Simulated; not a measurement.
# Hg2Os2Cs2Se6, a composed functional: a self-consistent calculation at fixed positions

Program: an electronic-structure code (development build), plane waves with its own PAW datasets. The cell is a known structure type with other elements put in, at an estimated volume. It was generated, and needn't be a real material.

## Input

Lengths are in Å, energies in eV and positions fractional. Keys for the starting density, mixing and convergence are left out.

```yaml
crystal:
  lattice:
    - [4.242487, 0.0, 0.0]
    - [2.121243, -7.582088, 0.0]
    - [0.0, 0.0, -10.996412]
  atoms:
    - { symbol: Hg, position: [0.45581, 0.08838, 0.75] }
    - { symbol: Hg, position: [0.54419, 0.91162, 0.25] }
    - { symbol: Os, position: [0.0, 0.0, 0.0], spin: 2.0 }
    - { symbol: Os, position: [0.0, 0.0, 0.5], spin: -2.0 }
    - { symbol: Cs, position: [0.74254, 0.51492, 0.75] }
    - { symbol: Cs, position: [0.25746, 0.48508, 0.25] }
    - { symbol: Se, position: [0.37349, 0.25302, 0.9474] }
    - { symbol: Se, position: [0.62651, 0.74698, 0.4474] }
    - { symbol: Se, position: [0.62651, 0.74698, 0.0526] }
    - { symbol: Se, position: [0.37349, 0.25302, 0.5526] }
    - { symbol: Se, position: [0.06187, 0.87626, 0.75] }
    - { symbol: Se, position: [0.93813, 0.12374, 0.25] }
kpoints:
  mp_grid: { grid: [5, 3, 2], shift: [0.0, 0.0, 0.5] }
magnetization:
  spin_polarized: true
scf:
  occupations: { method: fermi_dirac }
hamiltonian:
  pseudopotentials: { kind: paw }
  xc: { exchange: r2scan, correlation: pbe }
basis:
  ecutwfc: 500
```

## Result

- Free energy: -94679.6017 eV per cell, -7889.9668 eV per atom (its zero depends on the PAW datasets)
- Energy extrapolated to zero smearing: -94679.5896 eV per cell
- Valence electrons: 186
- k-points at the start of the run: 15
- Spin: collinear
- Total spin moment of the cell: about 0.0 μB

Electrons near each atom are the smooth valence density's integral over a sphere (radii in Å: Hg 1.40, Os 1.40, Cs 1.40, Se 1.40). The spheres may overlap, only waves up to 11 Å⁻¹ are summed, and the values aren't ionic charges. The spin moments are the program's own, from other spheres that don't overlap.

| Atom | Electrons | Spin moment, μB |
|---|---|---|
| Hg 1 | 18.74 | 0.00 |
| Hg 2 | 18.74 | 0.00 |
| Os 3 | 14.12 | 1.06 |
| Os 4 | 14.12 | -1.06 |
| Cs 5 | 6.71 | 0.00 |
| Cs 6 | 6.71 | 0.00 |
| Se 7 | 14.99 | -0.04 |
| Se 8 | 14.99 | 0.04 |
| Se 9 | 14.99 | -0.04 |
| Se 10 | 14.99 | 0.04 |
| Se 11 | 15.02 | 0.00 |
| Se 12 | 15.02 | 0.00 |

Long-wave Fourier components of the smooth valence density, as its integral over the cell times exp(-iG·r), in electrons:

| h k l | d, Å | Re | Im |
|---|---|---|---|
| 0 1 0 | 7.582 | 65.7 | 0.00 |
| 0 1 1 | 6.242 | 15.9 | 0.00 |
| 0 1 -1 | 6.242 | -15.9 | 0.00 |
| 0 0 2 | 5.498 | -3.59 | 0.00 |
| 0 1 2 | 4.451 | -12.1 | 0.00 |
| 0 1 -2 | 4.451 | -12.1 | 0.00 |
| 1 1 0 | 4.086 | -18.9 | 0.00 |
| 1 0 0 | 4.086 | -18.9 | 0.00 |
| 1 1 1 | 3.830 | -20.3 | 0.00 |
| 1 1 -1 | 3.830 | 20.3 | 0.00 |
| 1 0 1 | 3.830 | 20.3 | 0.00 |
| 1 0 -1 | 3.830 | -20.3 | 0.00 |
| 0 2 0 | 3.791 | -6.05 | 0.00 |
| 0 2 1 | 3.584 | 2.22 | 0.00 |

This state isn't known to be the ground state.
